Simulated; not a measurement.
# W2Mg2, a composed functional: a self-consistent calculation at fixed positions

Program: an electronic-structure code (development build), plane waves with its own PAW datasets. The cell is strained, with displaced atoms. It was generated, and needn't be a real material.

## Input

Lengths are in Å, energies in eV and positions fractional. Keys for the starting density, mixing and convergence are left out.

```yaml
crystal:
  lattice:
    - [4.812522, 0.07993, -0.015227]
    - [0.096667, 5.786238, 0.019051]
    - [0.013135, 0.017044, 5.002915]
  atoms:
    - { symbol: W, position: [0.005697, 0.195549, 0.268829] }
    - { symbol: W, position: [0.96118, 0.840179, 0.766726] }
    - { symbol: Mg, position: [0.493565, 0.646545, 0.258006] }
    - { symbol: Mg, position: [0.513166, 0.298538, 0.750972] }
kpoints:
  mp_grid: { grid: [4, 3, 4], shift: [0.0, 0.0, 0.5] }
magnetization:
  spin_polarized: false
scf:
  occupations: { method: fermi_dirac, width: 0.0885 }
  lower_state_search: "off"
hamiltonian:
  pseudopotentials: { kind: paw }
  xc:
    exchange: { pbe: { weight: 1.0, kappa: 0.465, mu: 0.2266 } }
    correlation: { pbe: { weight: 1.0, beta: 0.0772 } }
basis:
  ecutwfc: 420
```

## Result

- Free energy: -24571.3686 eV per cell, -6142.8422 eV per atom (its zero depends on the PAW datasets)
- Energy extrapolated to zero smearing: -24571.2926 eV per cell
- Valence electrons: 48
- k-points at the start of the run: 24
- Spin: not polarised

Electrons near each atom are the smooth valence density's integral over a sphere (radii in Å: W 1.40, Mg 1.40). The spheres may overlap, only waves up to 11 Å⁻¹ are summed, and the values aren't ionic charges.

| Atom | Electrons |
|---|---|
| W 1 | 11.72 |
| W 2 | 11.72 |
| Mg 3 | 8.62 |
| Mg 4 | 8.64 |

Long-wave Fourier components of the smooth valence density, as its integral over the cell times exp(-iG·r), in electrons:

| h k l | d, Å | Re | Im |
|---|---|---|---|
| 0 1 0 | 5.784 | 2.20 | -2.55 |
| 0 0 1 | 5.003 | -0.53 | 0.03 |
| 1 0 0 | 4.811 | 4.14 | 2.56 |
| 0 1 1 | 3.796 | -2.02 | 5.64 |
| 0 1 -1 | 3.771 | 2.72 | -2.72 |
| 1 1 0 | 3.760 | 13.5 | 1.15 |
| 1 -1 0 | 3.639 | 15.6 | 0.93 |
| 1 0 -1 | 3.469 | 3.39 | 0.48 |
| 1 0 1 | 3.466 | -3.00 | 0.05 |
| 1 1 1 | 3.012 | -25.6 | 0.13 |
| 1 1 -1 | 3.001 | 25.1 | 3.50 |
| 1 -1 -1 | 2.950 | -23.6 | -1.62 |
| 1 -1 1 | 2.936 | 23.6 | -1.57 |
| 0 2 0 | 2.892 | -15.5 | -0.85 |

This state isn't known to be the ground state.
